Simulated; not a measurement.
# Mn12Y, r2SCAN +U: a self-consistent calculation at fixed positions

Program: an electronic-structure code (development build), plane waves with its own PAW datasets. The cell is a known structure type with other elements put in, at an estimated volume. It was generated, and needn't be a real material.

## Input

Lengths are in Å, energies in eV and positions fractional. Keys for the starting density, mixing and convergence are left out.

```yaml
crystal:
  lattice:
    - [0.0, 0.0, 4.810971]
    - [4.332702, -4.332702, 2.405486]
    - [4.332702, 4.332702, -2.405486]
  atoms:
    - { symbol: Mn, position: [0.0, 0.36, 0.36] }
    - { symbol: Mn, position: [0.36, 0.64, 0.36] }
    - { symbol: Mn, position: [0.0, 0.64, 0.64] }
    - { symbol: Mn, position: [0.64, 0.36, 0.64] }
    - { symbol: Mn, position: [0.5, 0.0, 0.5] }
    - { symbol: Mn, position: [0.5, 0.5, 0.0] }
    - { symbol: Mn, position: [0.0, 0.0, 0.5] }
    - { symbol: Mn, position: [0.0, 0.5, 0.0] }
    - { symbol: Mn, position: [0.5, 0.78, 0.78] }
    - { symbol: Mn, position: [0.28, 0.22, 0.78] }
    - { symbol: Mn, position: [0.5, 0.22, 0.22] }
    - { symbol: Mn, position: [0.72, 0.78, 0.22] }
    - { symbol: "Y", position: [0.0, 0.0, 0.0] }
kpoints:
  mp_grid: { grid: [4, 3, 3], shift: [0.5, 0.5, 0.5] }
magnetization:
  spin_polarized: false
scf:
  occupations: { method: fermi_dirac, width: 0.0122 }
  lower_state_search: "off"
hamiltonian:
  pseudopotentials: { kind: paw }
  xc: r2scan
  hubbard:
    projectors: all-electron-ortho-atomic
    sites: [{ species: Mn, l: d, u_eff: 6.75 }]
basis:
  ecutwfc: 500
```

## Result

- Free energy: -50634.4223 eV per cell, -3894.9556 eV per atom (its zero depends on the PAW datasets)
- Energy extrapolated to zero smearing: -50634.4210 eV per cell
- Valence electrons: 191
- k-points at the start of the run: 12
- Spin: not polarised

Electrons near each atom are the smooth valence density's integral over a sphere (radii in Å: Mn 1.40, Y 1.40). The spheres may overlap, only waves up to 11 Å⁻¹ are summed, and the values aren't ionic charges.

| Atom | Electrons |
|---|---|
| Mn 1 | 14.59 |
| Mn 2 | 14.59 |
| Mn 3 | 14.59 |
| Mn 4 | 14.59 |
| Mn 5 | 14.90 |
| Mn 6 | 14.90 |
| Mn 7 | 14.90 |
| Mn 8 | 14.90 |
| Mn 9 | 14.73 |
| Mn 10 | 14.72 |
| Mn 11 | 14.73 |
| Mn 12 | 14.72 |
| Y 13 | 8.92 |

Eigenvalues of the Hubbard occupation matrices (for one spin):

- Mn 1 3d: 0.05 0.06 0.93 0.93 0.94
- Mn 2 3d: 0.05 0.06 0.93 0.94 0.94
- Mn 3 3d: 0.05 0.06 0.93 0.93 0.94
- Mn 4 3d: 0.05 0.06 0.93 0.94 0.94
- Mn 5 3d: 0.06 0.10 0.91 0.93 0.94
- Mn 6 3d: 0.06 0.10 0.91 0.93 0.94
- Mn 7 3d: 0.05 0.08 0.91 0.93 0.94
- Mn 8 3d: 0.05 0.08 0.91 0.93 0.94
- Mn 9 3d: 0.06 0.07 0.92 0.93 0.94
- Mn 10 3d: 0.04 0.07 0.93 0.94 0.94
- Mn 11 3d: 0.06 0.07 0.92 0.93 0.94
- Mn 12 3d: 0.04 0.07 0.93 0.94 0.94

Long-wave Fourier components of the smooth valence density, as its integral over the cell times exp(-iG·r), in electrons:

| h k l | d, Å | Re | Im |
|---|---|---|---|
| 0 0 1 | 6.127 | -15.5 | 0.00 |
| 0 1 0 | 6.127 | -15.5 | 0.00 |
| 0 1 1 | 4.333 | -20.4 | 0.00 |
| 0 1 -1 | 4.333 | -20.4 | 0.00 |
| 1 0 -1 | 4.206 | -13.0 | 0.00 |
| 1 1 -1 | 4.206 | -13.1 | 0.00 |
| 1 0 0 | 4.206 | -13.0 | 0.00 |
| 1 1 0 | 4.206 | -13.0 | 0.00 |
| 0 0 2 | 3.064 | 0.34 | 0.00 |
| 0 2 0 | 3.064 | 0.34 | 0.00 |
| 1 0 -2 | 3.018 | 3.46 | 0.00 |
| 1 1 -2 | 3.018 | 3.42 | 0.00 |
| 1 2 0 | 3.018 | 3.46 | 0.00 |
| 1 2 -1 | 3.018 | 3.42 | 0.00 |

A later search on this cell and these settings reached a state 55 meV per atom lower, so the state above isn't the ground state.
